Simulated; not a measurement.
# Cu4Zn2Si2S8, r2SCAN: a self-consistent calculation at fixed positions

Program: an electronic-structure code (development build), plane waves with its own PAW datasets. The cell matches entry 2229829 of the Crystallography Open Database, at 0.987 times its volume per atom.

## Input

Lengths are in Å, energies in eV and positions fractional. Keys for the starting density, mixing and convergence are left out.

```yaml
crystal:
  lattice:
    - [7.405594, 0.0, 0.0]
    - [0.0, 6.37273, 0.0]
    - [0.0, 0.0, 6.113145]
  atoms:
    - { symbol: Cu, position: [0.24741, 0.17426, 0.33723] }
    - { symbol: Cu, position: [0.25259, 0.82574, 0.83723] }
    - { symbol: Cu, position: [0.75259, 0.17426, 0.33723] }
    - { symbol: Cu, position: [0.74741, 0.82574, 0.83723] }
    - { symbol: Zn, position: [0.0, 0.34747, 0.84124] }
    - { symbol: Zn, position: [0.5, 0.65253, 0.34124] }
    - { symbol: Si, position: [0.0, 0.6743, 0.3451] }
    - { symbol: Si, position: [0.5, 0.3257, 0.8451] }
    - { symbol: S, position: [0.0, 0.3611, 0.4632] }
    - { symbol: S, position: [0.5, 0.6389, 0.9632] }
    - { symbol: S, position: [0.0, 0.6784, 0.9961] }
    - { symbol: S, position: [0.5, 0.3216, 0.4961] }
    - { symbol: S, position: [0.26269, 0.1724, 0.9589] }
    - { symbol: S, position: [0.23731, 0.8276, 0.4589] }
    - { symbol: S, position: [0.73731, 0.1724, 0.9589] }
    - { symbol: S, position: [0.76269, 0.8276, 0.4589] }
kpoints:
  mp_grid: { grid: [3, 3, 3], shift: [0.5, 0.5, 0.0] }
magnetization:
  spin_polarized: false
scf:
  occupations: { method: fermi_dirac, width: 0.0219 }
  lower_state_search: "off"
hamiltonian:
  pseudopotentials: { kind: paw }
  xc: r2scan
basis:
  ecutwfc: 500
```

## Result

- Free energy: -41711.6810 eV per cell, -2606.9801 eV per atom (its zero depends on the PAW datasets)
- Energy extrapolated to zero smearing: -41711.6810 eV per cell
- Valence electrons: 156
- k-points at the start of the run: 8
- Spin: not polarised

Electrons near each atom are the smooth valence density's integral over a sphere (radii in Å: Cu 1.40, Zn 1.40, Si 1.40, S 1.32). The spheres may overlap, only waves up to 11 Å⁻¹ are summed, and the values aren't ionic charges.

| Atom | Electrons |
|---|---|
| Cu 1 | 18.74 |
| Cu 2 | 18.74 |
| Cu 3 | 18.74 |
| Cu 4 | 18.74 |
| Zn 5 | 11.46 |
| Zn 6 | 11.46 |
| Si 7 | 4.14 |
| Si 8 | 4.14 |
| S 9 | 5.61 |
| S 10 | 5.61 |
| S 11 | 5.62 |
| S 12 | 5.62 |
| S 13 | 5.58 |
| S 14 | 5.58 |
| S 15 | 5.58 |
| S 16 | 5.58 |

Long-wave Fourier components of the smooth valence density, as its integral over the cell times exp(-iG·r), in electrons:

| h k l | d, Å | Re | Im |
|---|---|---|---|
| 0 1 0 | 6.373 | 16.0 | 0.00 |
| 1 1 0 | 4.830 | 0.00 | -11.1 |
| 1 -1 0 | 4.830 | 0.00 | 11.1 |
| 1 0 1 | 4.714 | 6.74 | 10.2 |
| 1 0 -1 | 4.714 | 6.74 | -10.2 |
| 0 1 1 | 4.412 | -31.7 | 19.5 |
| 0 1 -1 | 4.412 | 31.7 | 19.5 |
| 1 1 1 | 3.790 | -4.42 | -7.34 |
| 1 1 -1 | 3.790 | -4.42 | 7.34 |
| 1 -1 1 | 3.790 | -4.42 | -7.34 |
| 1 -1 -1 | 3.790 | -4.42 | 7.34 |
| 2 0 0 | 3.703 | -41.6 | 0.00 |
| 2 1 0 | 3.202 | -50.3 | 0.00 |
| 2 -1 0 | 3.202 | -50.3 | 0.00 |

This state isn't known to be the ground state.
